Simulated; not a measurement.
# Cu4Si2O8, r2SCAN: a self-consistent calculation at fixed positions

Program: an electronic-structure code (development build), plane waves with its own PAW datasets. The cell is a known structure type with other elements put in, at an estimated volume. It was generated, and needn't be a real material.

## Input

Lengths are in Å, energies in eV and positions fractional. Keys for the starting density, mixing and convergence are left out.

```yaml
crystal:
  lattice:
    - [-2.88663684, 0.0, 4.8535297]
    - [2.88663684, 0.0, 4.8535297]
    - [2.88663684, 5.6538169, 0.0]
  atoms:
    - { symbol: Cu, position: [0.48166, 0.48166, 0.25] }
    - { symbol: Cu, position: [0.76834, 0.76834, 0.25] }
    - { symbol: Cu, position: [0.51834, 0.51834, 0.75] }
    - { symbol: Cu, position: [0.23166, 0.23166, 0.75] }
    - { symbol: Si, position: [0.125, 0.125, 0.25] }
    - { symbol: Si, position: [0.875, 0.875, 0.75] }
    - { symbol: O, position: [0.32268, 0.13702, 0.09838] }
    - { symbol: O, position: [0.13702, 0.32268, 0.40162] }
    - { symbol: O, position: [0.2646, 0.7757, 0.40162] }
    - { symbol: O, position: [0.7757, 0.2646, 0.09838] }
    - { symbol: O, position: [0.67732, 0.86298, 0.90162] }
    - { symbol: O, position: [0.86298, 0.67732, 0.59838] }
    - { symbol: O, position: [0.7354, 0.2243, 0.59838] }
    - { symbol: O, position: [0.2243, 0.7354, 0.90162] }
kpoints:
  mp_grid: { grid: [4, 4, 3], shift: [0.0, 0.0, 0.0] }
magnetization:
  spin_polarized: false
scf:
  occupations: { method: cold, width: 0.0462 }
  lower_state_search: "off"
hamiltonian:
  pseudopotentials: { kind: paw }
  xc: r2scan
basis:
  ecutwfc: 500
```

## Result

- Free energy: -32351.5301 eV per cell, -2310.8236 eV per atom (its zero depends on the PAW datasets)
- Energy extrapolated to zero smearing: -32351.5318 eV per cell
- Valence electrons: 132
- k-points at the start of the run: 17
- Spin: not polarised

Electrons near each atom are the smooth valence density's integral over a sphere (radii in Å: Cu 1.40, Si 1.40, O 0.95). The spheres may overlap, only waves up to 11 Å⁻¹ are summed, and the values aren't ionic charges.

| Atom | Electrons |
|---|---|
| Cu 1 | 18.36 |
| Cu 2 | 18.37 |
| Cu 3 | 18.36 |
| Cu 4 | 18.37 |
| Si 5 | 6.86 |
| Si 6 | 6.86 |
| O 7 | 5.79 |
| O 8 | 5.79 |
| O 9 | 5.79 |
| O 10 | 5.79 |
| O 11 | 5.79 |
| O 12 | 5.79 |
| O 13 | 5.79 |
| O 14 | 5.79 |

Long-wave Fourier components of the smooth valence density, as its integral over the cell times exp(-iG·r), in electrons:

| h k l | d, Å | Re | Im |
|---|---|---|---|
| 0 1 0 | 4.544 | -23.2 | 0.00 |
| 0 1 1 | 4.544 | 23.2 | 0.00 |
| 1 0 0 | 4.544 | -23.2 | 0.00 |
| 1 0 -1 | 4.544 | -23.2 | 0.00 |
| 1 1 1 | 3.683 | 5.48 | 0.00 |
| 1 1 -1 | 3.683 | -5.48 | 0.00 |
| 0 1 2 | 3.002 | 9.18 | 0.00 |
| 0 1 -1 | 3.002 | -9.18 | 0.00 |
| 1 0 1 | 3.002 | 9.18 | 0.00 |
| 1 0 -2 | 3.002 | 9.18 | 0.00 |
| 0 0 2 | 2.827 | -46.6 | 0.00 |
| 1 2 0 | 2.739 | -40.9 | 0.00 |
| 1 2 1 | 2.739 | -40.9 | 0.00 |
| 2 1 0 | 2.739 | -40.9 | 0.00 |

This state isn't known to be the ground state.
